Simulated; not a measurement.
# Y2K2S4H, r2SCAN: a self-consistent calculation at fixed positions

Program: an electronic-structure code (development build), plane waves with its own PAW datasets. The cell is a crystal's, with a point defect. It was generated, and needn't be a real material.

## Input

Lengths are in Å, energies in eV and positions fractional. Keys for the starting density, mixing and convergence are left out.

```yaml
crystal:
  lattice:
    - [6.494348, 3.666765, -0.196681]
    - [-2.042566, 3.45508, -0.126295]
    - [-0.124943, -2.640042, 7.158597]
  atoms:
    - { symbol: "Y", position: [0.261238, 0.745234, 0.493411] }
    - { symbol: "Y", position: [0.729116, 0.252476, 0.513734] }
    - { symbol: K, position: [0.005404, 0.065221, 0.02517] }
    - { symbol: K, position: [0.516731, 0.565506, 0.029981] }
    - { symbol: S, position: [0.153332, 0.439048, 0.754827] }
    - { symbol: S, position: [0.650669, 0.888935, 0.725821] }
    - { symbol: S, position: [0.359367, 0.133635, 0.270443] }
    - { symbol: S, position: [0.870358, 0.615292, 0.272351] }
    - { symbol: H, position: [0.909901, 0.889891, 0.642698] }
kpoints:
  mp_grid: { grid: [3, 5, 3], shift: [0.0, 0.5, 0.5] }
magnetization:
  spin_polarized: false
scf:
  occupations: { method: cold, width: 0.0498 }
  lower_state_search: "off"
hamiltonian:
  pseudopotentials: { kind: paw }
  xc: r2scan
total_charge: 1
basis:
  ecutwfc: 500
```

## Result

- Free energy: -14463.4288 eV per cell, -1607.0476 eV per atom (its zero depends on the PAW datasets)
- Energy extrapolated to zero smearing: -14463.4288 eV per cell
- Valence electrons: 64
- k-points at the start of the run: 23
- Spin: not polarised

Electrons near each atom are the smooth valence density's integral over a sphere (radii in Å: Y 1.40, K 1.40, S 1.32, H 0.66). The spheres may overlap, only waves up to 11 Å⁻¹ are summed, and the values aren't ionic charges.

| Atom | Electrons |
|---|---|
| Y 1 | 8.60 |
| Y 2 | 8.67 |
| K 3 | 7.91 |
| K 4 | 7.88 |
| S 5 | 5.16 |
| S 6 | 5.31 |
| S 7 | 5.36 |
| S 8 | 5.24 |
| H 9 | 0.46 |

Long-wave Fourier components of the smooth valence density, as its integral over the cell times exp(-iG·r), in electrons:

| h k l | d, Å | Re | Im |
|---|---|---|---|
| 1 0 0 | 7.264 | -0.78 | 0.64 |
| 0 0 1 | 7.044 | -5.40 | -1.69 |
| 1 0 -1 | 5.751 | 3.19 | -0.93 |
| 1 0 1 | 4.566 | 0.30 | 0.04 |
| 0 1 -1 | 3.921 | 0.26 | -0.88 |
| 0 1 0 | 3.790 | -0.67 | 1.05 |
| 2 0 0 | 3.632 | -3.55 | -1.39 |
| 2 0 -1 | 3.576 | 10.6 | 1.69 |
| 0 0 2 | 3.522 | 9.68 | -4.05 |
| 1 0 -2 | 3.496 | -4.45 | -0.15 |
| 1 1 -1 | 3.496 | 3.90 | -5.44 |
| 1 -1 0 | 3.495 | -0.46 | 3.36 |
| 1 -1 1 | 3.407 | 9.64 | 2.05 |
| 1 1 0 | 3.239 | 9.55 | -1.92 |

This state isn't known to be the ground state.
